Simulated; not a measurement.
# Sb2O7Ni2Ba2B2Mg, r2SCAN: a self-consistent calculation at fixed positions

Program: an electronic-structure code (development build), plane waves with its own PAW datasets. The cell is a stack of two films. It was generated, and needn't be a real material.

## Input

Lengths are in Å, energies in eV and positions fractional. Keys for the starting density, mixing and convergence are left out.

```yaml
crystal:
  lattice:
    - [5.576956, -0.002629, -0.001364]
    - [-2.655608, -5.244102, -0.016524]
    - [-0.002067, 0.026541, 8.033248]
  atoms:
    - { symbol: Sb, position: [0.702038, 0.740552, 0.0751] }
    - { symbol: Sb, position: [0.92898, 0.478333, 0.082258] }
    - { symbol: O, position: [0.314848, 0.115926, 0.072745] }
    - { symbol: Ni, position: [0.307709, 0.614655, 0.241783] }
    - { symbol: Ni, position: [0.802345, 0.107519, 0.232293] }
    - { symbol: Ba, position: [0.426188, 0.189499, 0.423898] }
    - { symbol: Ba, position: [0.18027, 0.726231, 0.744584] }
    - { symbol: B, position: [0.680839, 0.732533, 0.529125] }
    - { symbol: B, position: [0.925215, 0.215834, 0.635933] }
    - { symbol: O, position: [0.6484, 0.641103, 0.710859] }
    - { symbol: O, position: [0.464879, 0.731579, 0.440959] }
    - { symbol: O, position: [0.925861, 0.749881, 0.444459] }
    - { symbol: O, position: [0.968158, 0.284273, 0.453483] }
    - { symbol: O, position: [0.715053, 0.173762, 0.742861] }
    - { symbol: O, position: [0.150334, 0.176221, 0.727532] }
    - { symbol: Mg, position: [0.489805, 0.354919, 0.89079] }
kpoints:
  mp_grid: { grid: [4, 4, 3], shift: [0.5, 0.0, 0.0] }
magnetization:
  spin_polarized: false
scf:
  occupations: { method: fermi_dirac, width: 0.1387 }
  lower_state_search: "off"
hamiltonian:
  pseudopotentials: { kind: paw }
  xc: r2scan
basis:
  ecutwfc: 500
```

## Result

- Free energy: -42841.3009 eV per cell, -2677.5813 eV per atom (its zero depends on the PAW datasets)
- Energy extrapolated to zero smearing: -42841.1126 eV per cell
- Valence electrons: 144
- k-points at the start of the run: 24
- Spin: not polarised

Electrons near each atom are the smooth valence density's integral over a sphere (radii in Å: Sb 1.40, O 0.95, Ni 1.38, Ba 1.40, B 1.15, Mg 1.40). The spheres may overlap, only waves up to 11 Å⁻¹ are summed, and the values aren't ionic charges.

| Atom | Electrons |
|---|---|
| Sb 1 | 13.46 |
| Sb 2 | 13.60 |
| O 3 | 5.49 |
| Ni 4 | 18.07 |
| Ni 5 | 17.75 |
| Ba 6 | 7.39 |
| Ba 7 | 7.39 |
| B 8 | 4.30 |
| B 9 | 4.24 |
| O 10 | 5.74 |
| O 11 | 5.90 |
| O 12 | 5.71 |
| O 13 | 5.74 |
| O 14 | 5.82 |
| O 15 | 5.73 |
| Mg 16 | 9.53 |

Long-wave Fourier components of the smooth valence density, as its integral over the cell times exp(-iG·r), in electrons:

| h k l | d, Å | Re | Im |
|---|---|---|---|
| 0 0 1 | 8.033 | 8.47 | -25.5 |
| 0 1 0 | 5.245 | -12.0 | 0.97 |
| 1 0 0 | 4.976 | -2.14 | 13.0 |
| 1 -1 0 | 4.871 | -2.26 | 19.6 |
| 0 1 -1 | 4.405 | -17.8 | -2.28 |
| 0 1 1 | 4.379 | -1.59 | -0.16 |
| 1 0 -1 | 4.237 | -6.42 | 11.0 |
| 1 0 1 | 4.224 | 1.71 | 3.35 |
| 1 -1 1 | 4.170 | 29.2 | 4.17 |
| 1 -1 -1 | 4.160 | -25.1 | -22.5 |
| 0 0 2 | 4.017 | -16.8 | -12.7 |
| 0 1 -2 | 3.199 | -13.2 | 4.16 |
| 0 1 2 | 3.179 | 1.86 | 5.50 |
| 1 0 -2 | 3.131 | -9.92 | 17.0 |

This state isn't known to be the ground state.
